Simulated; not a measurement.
# Ni2W2Sn6, r2SCAN: a self-consistent calculation at fixed positions

Program: an electronic-structure code (development build), plane waves with its own PAW datasets. The cell is a slab in vacuum. It was generated, and needn't be a real material.

## Input

Lengths are in Å, energies in eV and positions fractional. Keys for the starting density, mixing and convergence are left out.

```yaml
crystal:
  lattice:
    - [4.421925, 0.0, 0.0]
    - [-0.299079, -4.292462, 0.0]
    - [0.0, 0.0, 23.53738728]
  atoms:
    - { symbol: Ni, position: [0.020211, 0.001344, 0.4557393] }
    - { symbol: Ni, position: [0.076793, 0.028106, 0.63562548] }
    - { symbol: W, position: [0.506329, 0.4978, 0.36272482] }
    - { symbol: W, position: [0.569023, 0.526057, 0.54870426] }
    - { symbol: Sn, position: [0.005063, 0.000698, 0.36112759] }
    - { symbol: Sn, position: [0.049407, 0.019631, 0.54587123] }
    - { symbol: Sn, position: [0.041632, 0.484403, 0.45533205] }
    - { symbol: Sn, position: [0.074148, 0.523792, 0.63577183] }
    - { symbol: Sn, position: [0.538375, 0.01824, 0.45708153] }
    - { symbol: Sn, position: [0.587176, 0.998468, 0.63887241] }
kpoints:
  mp_grid: { grid: [4, 4, 1], shift: [0.0, 0.5, 0.0] }
magnetization:
  spin_polarized: false
scf:
  occupations: { method: fermi_dirac, width: 0.0177 }
  lower_state_search: "off"
hamiltonian:
  pseudopotentials: { kind: paw }
  xc: r2scan
efield:
  axis: 3
  dipole_correction: true
basis:
  ecutwfc: 500
```

## Result

- Free energy: -68698.4694 eV per cell, -6869.8469 eV per atom (its zero depends on the PAW datasets)
- Energy extrapolated to zero smearing: -68698.4646 eV per cell
- Valence electrons: 148
- k-points at the start of the run: 8
- Spin: not polarised

Electrons near each atom are the smooth valence density's integral over a sphere (radii in Å: Ni 1.38, W 1.40, Sn 1.40). The spheres may overlap, only waves up to 11 Å⁻¹ are summed, and the values aren't ionic charges.

| Atom | Electrons |
|---|---|
| Ni 1 | 19.72 |
| Ni 2 | 19.32 |
| W 3 | 12.07 |
| W 4 | 12.38 |
| Sn 5 | 12.43 |
| Sn 6 | 12.98 |
| Sn 7 | 12.91 |
| Sn 8 | 12.83 |
| Sn 9 | 12.78 |
| Sn 10 | 12.69 |

Long-wave Fourier components of the smooth valence density, as its integral over the cell times exp(-iG·r), in electrons:

| h k l | d, Å | Re | Im |
|---|---|---|---|
| 0 0 1 | 23.537 | -118 | 9.06 |
| 0 0 2 | 11.769 | 49.1 | -9.22 |
| 0 0 3 | 7.846 | 13.0 | -1.85 |
| 0 0 4 | 5.884 | -33.9 | 18.3 |
| 0 0 5 | 4.707 | 14.4 | -30.2 |
| 1 0 0 | 4.411 | 31.2 | -7.64 |
| 1 0 1 | 4.336 | -21.5 | 11.4 |
| 1 0 -1 | 4.336 | -29.3 | -0.54 |
| 0 1 0 | 4.293 | 32.0 | -3.29 |
| 0 1 1 | 4.223 | -25.7 | 9.90 |
| 0 1 -1 | 4.223 | -25.5 | -4.40 |
| 1 0 2 | 4.131 | 7.19 | -5.89 |
| 1 0 -2 | 4.131 | 16.4 | 5.19 |
| 0 1 2 | 4.033 | 11.4 | -8.14 |

This state isn't known to be the ground state.
